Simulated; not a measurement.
# IPbO4Bi2, PBE: a self-consistent calculation at fixed positions

Program: an electronic-structure code (development build), plane waves with its own PAW datasets. The cell is a known structure type with other elements put in, at an estimated volume. It was generated, and needn't be a real material.

## Input

Lengths are in Å, energies in eV and positions fractional. Keys for the starting density, mixing and convergence are left out.

```yaml
crystal:
  lattice:
    - [3.93815, 0.0, 0.0]
    - [0.0, 3.93815, 0.0]
    - [0.0, 0.0, 9.689197]
  atoms:
    - { symbol: I, position: [0.0, 0.0, 0.5] }
    - { symbol: Pb, position: [0.0, 0.0, 0.0] }
    - { symbol: O, position: [0.5, 0.0, 0.862] }
    - { symbol: O, position: [0.0, 0.5, 0.862] }
    - { symbol: O, position: [0.5, 0.0, 0.138] }
    - { symbol: O, position: [0.0, 0.5, 0.138] }
    - { symbol: Bi, position: [0.5, 0.5, 0.7423] }
    - { symbol: Bi, position: [0.5, 0.5, 0.2577] }
kpoints:
  mp_grid: { grid: [5, 5, 2], shift: [0.0, 0.0, 0.0] }
magnetization:
  spin_polarized: false
scf:
  occupations: { method: cold, width: 0.0409 }
  lower_state_search: "off"
hamiltonian:
  pseudopotentials: { kind: paw }
  xc: pbe
basis:
  ecutwfc: 420
```

## Result

- Free energy: -46479.7166 eV per cell, -5809.9646 eV per atom (its zero depends on the PAW datasets)
- Energy extrapolated to zero smearing: -46479.7157 eV per cell
- Valence electrons: 85
- k-points at the start of the run: 12
- Spin: not polarised

Electrons near each atom are the smooth valence density's integral over a sphere (radii in Å: I 1.40, Pb 1.40, O 0.95, Bi 1.40). The spheres may overlap, only waves up to 11 Å⁻¹ are summed, and the values aren't ionic charges.

| Atom | Electrons |
|---|---|
| I 1 | 15.12 |
| Pb 2 | 11.97 |
| O 3 | 5.62 |
| O 4 | 5.62 |
| O 5 | 5.62 |
| O 6 | 5.62 |
| Bi 7 | 12.67 |
| Bi 8 | 12.67 |

Long-wave Fourier components of the smooth valence density, as its integral over the cell times exp(-iG·r), in electrons:

| h k l | d, Å | Re | Im |
|---|---|---|---|
| 0 0 1 | 9.689 | 10.8 | 0.00 |
| 0 0 2 | 4.845 | -1.56 | 0.00 |
| 0 1 0 | 3.938 | 2.01 | 0.00 |
| 1 0 0 | 3.938 | 2.01 | 0.00 |
| 0 1 1 | 3.648 | -1.87 | 0.00 |
| 0 1 -1 | 3.648 | -1.87 | 0.00 |
| 1 0 1 | 3.648 | -1.87 | 0.00 |
| 1 0 -1 | 3.648 | -1.87 | 0.00 |
| 0 0 3 | 3.230 | -16.4 | 0.00 |
| 0 1 2 | 3.056 | 33.8 | 0.00 |
| 0 1 -2 | 3.056 | 33.8 | 0.00 |
| 1 0 2 | 3.056 | 33.8 | 0.00 |
| 1 0 -2 | 3.056 | 33.8 | 0.00 |
| 1 1 0 | 2.785 | 13.7 | 0.00 |

This state isn't known to be the ground state.
